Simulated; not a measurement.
# Ge6Sc2Cs2, PBE: a self-consistent calculation at fixed positions

Program: an electronic-structure code (development build), plane waves with its own PAW datasets. The cell is a known structure type with other elements put in, at an estimated volume. It was generated, and needn't be a real material.

## Input

Lengths are in Å, energies in eV and positions fractional. Keys for the starting density, mixing and convergence are left out.

```yaml
crystal:
  lattice:
    - [3.517626, 6.092706, 0.0]
    - [-3.517626, 6.092706, 0.0]
    - [0.0, 0.0, 5.841574]
  atoms:
    - { symbol: Ge, position: [0.163, 0.163, 0.25] }
    - { symbol: Ge, position: [0.837, 0.326, 0.75] }
    - { symbol: Ge, position: [0.674, 0.163, 0.25] }
    - { symbol: Ge, position: [0.837, 0.837, 0.75] }
    - { symbol: Ge, position: [0.163, 0.674, 0.25] }
    - { symbol: Ge, position: [0.326, 0.837, 0.75] }
    - { symbol: Sc, position: [0.0, 0.0, 0.0] }
    - { symbol: Sc, position: [0.0, 0.0, 0.5] }
    - { symbol: Cs, position: [0.3333, 0.3334, 0.75] }
    - { symbol: Cs, position: [0.6666, 0.6667, 0.25] }
kpoints:
  mp_grid: { grid: [3, 3, 3], shift: [0.0, 0.0, 0.5] }
magnetization:
  spin_polarized: false
scf:
  occupations: { method: fermi_dirac }
  lower_state_search: "off"
hamiltonian:
  pseudopotentials: { kind: paw }
  xc: pbe
basis:
  ecutwfc: 420
```

## Result

- Free energy: -41377.8099 eV per cell, -4137.7810 eV per atom (its zero depends on the PAW datasets)
- Energy extrapolated to zero smearing: -41377.6269 eV per cell
- Valence electrons: 124
- k-points at the start of the run: 8
- Spin: not polarised

Electrons near each atom are the smooth valence density's integral over a sphere (radii in Å: Ge 1.40, Sc 1.40, Cs 1.40). The spheres may overlap, only waves up to 11 Å⁻¹ are summed, and the values aren't ionic charges.

| Atom | Electrons |
|---|---|
| Ge 1 | 12.79 |
| Ge 2 | 12.79 |
| Ge 3 | 12.79 |
| Ge 4 | 12.79 |
| Ge 5 | 12.79 |
| Ge 6 | 12.79 |
| Sc 7 | 10.32 |
| Sc 8 | 10.32 |
| Cs 9 | 6.74 |
| Cs 10 | 6.74 |

Long-wave Fourier components of the smooth valence density, as its integral over the cell times exp(-iG·r), in electrons:

| h k l | d, Å | Re | Im |
|---|---|---|---|
| 0 1 0 | 6.093 | 26.8 | 0.00 |
| 1 0 0 | 6.093 | 26.8 | 0.00 |
| 1 1 0 | 6.093 | 26.8 | 0.00 |
| 0 1 1 | 4.217 | -9.91 | 0.00 |
| 0 1 -1 | 4.217 | 9.91 | 0.00 |
| 1 0 1 | 4.217 | -9.91 | 0.00 |
| 1 0 -1 | 4.217 | 9.91 | 0.00 |
| 1 1 1 | 4.217 | 9.91 | 0.00 |
| 1 1 -1 | 4.217 | -9.91 | 0.00 |
| 1 -1 0 | 3.518 | 1.68 | 0.00 |
| 1 2 0 | 3.518 | 1.68 | 0.00 |
| 2 1 0 | 3.518 | 1.68 | 0.00 |
| 0 2 0 | 3.046 | -19.3 | 0.00 |
| 2 0 0 | 3.046 | -19.3 | 0.00 |

This state isn't known to be the ground state.
